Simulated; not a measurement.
# LiTaI6, a composed functional: a self-consistent calculation at fixed positions

Program: an electronic-structure code (development build), plane waves with its own PAW datasets. The cell is a known structure type with other elements put in, then strained and with its atoms displaced. It was generated, and needn't be a real material.

## Input

Lengths are in Å, energies in eV and positions fractional. Keys for the starting density, mixing and convergence are left out.

```yaml
crystal:
  lattice:
    - [7.414034, 0.036715, -0.118238]
    - [-3.675221, 6.174175, 0.15996]
    - [-0.127621, -4.023544, 6.479322]
  atoms:
    - { symbol: Li, position: [0.490578, 0.968683, 0.498749] }
    - { symbol: Ta, position: [0.015786, 0.000324, 0.018693] }
    - { symbol: I, position: [0.406968, 0.241429, 0.247207] }
    - { symbol: I, position: [0.005261, 0.43817, 0.28719] }
    - { symbol: I, position: [0.814858, 0.833356, 0.229426] }
    - { symbol: I, position: [0.602938, 0.761354, 0.722492] }
    - { symbol: I, position: [0.986651, 0.587389, 0.786084] }
    - { symbol: I, position: [0.179054, 0.167641, 0.746007] }
kpoints:
  mp_grid: { grid: [2, 2, 2], shift: [0, 0, 0] }
magnetization:
  spin_polarized: false
scf:
  occupations: { method: fermi_dirac, width: 0.0997 }
hamiltonian:
  pseudopotentials: { kind: paw }
  xc: { exchange: pbe, correlation: pbe, exx: { coeff: 0.115 } }
basis:
  ecutwfc: 420
```

## Result

The hybrid ran on the mesh above. Its free energy and density were then corrected to a 3×4×3 mesh, by adding the change that a PBE run showed between the two meshes.

- Free energy: -55227.4729 eV per cell, -6903.4341 eV per atom (its zero depends on the PAW datasets)
- Valence electrons: 118
- k-points at the start of the run: 8
- Spin: not polarised

Electrons near each atom are the smooth valence density's integral over a sphere (radii in Å: Li 1.40, Ta 1.40, I 1.40). The spheres may overlap, only waves up to 11 Å⁻¹ are summed, and the values aren't ionic charges.

| Atom | Electrons |
|---|---|
| Li 1 | 2.20 |
| Ta 2 | 11.12 |
| I 3 | 15.19 |
| I 4 | 15.10 |
| I 5 | 15.21 |
| I 6 | 15.12 |
| I 7 | 15.15 |
| I 8 | 15.12 |

Long-wave Fourier components of the smooth valence density, as its integral over the cell times exp(-iG·r), in electrons:

| h k l | d, Å | Re | Im |
|---|---|---|---|
| 0 0 1 | 6.541 | 7.60 | -1.22 |
| 1 -1 0 | 6.103 | 27.7 | -3.00 |
| 1 0 0 | 6.056 | 25.7 | 0.47 |
| 0 1 -1 | 5.849 | 25.5 | 1.57 |
| 1 0 -1 | 5.382 | 6.62 | 0.05 |
| 0 1 0 | 5.314 | 2.83 | 2.43 |
| 1 -1 1 | 5.214 | 5.10 | -5.47 |
| 1 -1 -1 | 3.963 | 17.3 | -6.67 |
| 1 0 1 | 3.870 | 18.4 | -0.12 |
| 0 1 -2 | 3.785 | 10.5 | 13.5 |
| 2 -1 0 | 3.705 | -24.0 | -2.89 |
| 1 1 -1 | 3.622 | -17.6 | 5.82 |
| 1 -2 1 | 3.589 | -19.1 | -2.60 |
| 0 1 1 | 3.365 | -6.55 | 1.39 |

This state isn't known to be the ground state.
